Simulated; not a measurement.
# Ba2CaMoN6, HSE06: a self-consistent calculation at fixed positions

Program: an electronic-structure code (development build), plane waves with its own PAW datasets. The cell is a known structure type with other elements put in, at an estimated volume. It was generated, and needn't be a real material.

## Input

Lengths are in Å, energies in eV and positions fractional. Keys for the starting density, mixing and convergence are left out.

```yaml
crystal:
  lattice:
    - [0.0, 4.171429, 4.171429]
    - [4.171429, 0.0, 4.171429]
    - [4.171429, 4.171429, 0.0]
  atoms:
    - { symbol: Ba, position: [0.25, 0.25, 0.25] }
    - { symbol: Ba, position: [0.75, 0.75, 0.75] }
    - { symbol: Ca, position: [0.0, 0.0, 0.0] }
    - { symbol: Mo, position: [0.5, 0.5, 0.5] }
    - { symbol: "N", position: [0.72814, 0.27186, 0.27186] }
    - { symbol: "N", position: [0.27186, 0.72814, 0.27186] }
    - { symbol: "N", position: [0.27186, 0.72814, 0.72814] }
    - { symbol: "N", position: [0.72814, 0.27186, 0.72814] }
    - { symbol: "N", position: [0.27186, 0.27186, 0.72814] }
    - { symbol: "N", position: [0.72814, 0.72814, 0.27186] }
kpoints:
  mp_grid: { grid: [2, 2, 2], shift: [0, 0, 0] }
magnetization:
  spin_polarized: false
scf:
  occupations: { method: fermi_dirac, width: 0.0631 }
hamiltonian:
  pseudopotentials: { kind: paw }
  xc: hse06
basis:
  ecutwfc: 420
```

## Result

The hybrid ran on the mesh above. Its free energy and density were then corrected to a 4×4×4 mesh, by adding the change that a PBE run showed between the two meshes.

- Free energy: -20981.9874 eV per cell, -2098.1987 eV per atom (its zero depends on the PAW datasets)
- Valence electrons: 74
- k-points at the start of the run: 3
- Spin: not polarised

Electrons near each atom are the smooth valence density's integral over a sphere (radii in Å: Ba 1.40, Ca 1.40, Mo 1.40, N 1.02). The spheres may overlap, only waves up to 11 Å⁻¹ are summed, and the values aren't ionic charges.

| Atom | Electrons |
|---|---|
| Ba 1 | 7.40 |
| Ba 2 | 7.40 |
| Ca 3 | 9.04 |
| Mo 4 | 14.28 |
| N 5 | 4.76 |
| N 6 | 4.76 |
| N 7 | 4.76 |
| N 8 | 4.76 |
| N 9 | 4.76 |
| N 10 | 4.76 |

Long-wave Fourier components of the smooth valence density, as its integral over the cell times exp(-iG·r), in electrons:

| h k l | d, Å | Re | Im |
|---|---|---|---|
| 0 0 1 | 4.817 | -6.51 | 0.00 |
| 0 1 0 | 4.817 | -6.51 | 0.00 |
| 1 0 0 | 4.817 | -6.51 | 0.00 |
| 1 1 1 | 4.817 | -6.51 | 0.00 |
| 0 1 1 | 4.171 | 14.7 | 0.00 |
| 1 0 1 | 4.171 | 14.7 | 0.00 |
| 1 1 0 | 4.171 | 14.7 | 0.00 |
| 0 1 -1 | 2.950 | 13.5 | 0.00 |
| 1 0 -1 | 2.950 | 13.5 | 0.00 |
| 1 1 2 | 2.950 | 13.5 | 0.00 |
| 1 2 1 | 2.950 | 13.5 | 0.00 |
| 1 -1 0 | 2.950 | 13.5 | 0.00 |
| 2 1 1 | 2.950 | 13.5 | 0.00 |
| 0 1 2 | 2.515 | -0.57 | 0.00 |

This state isn't known to be the ground state.
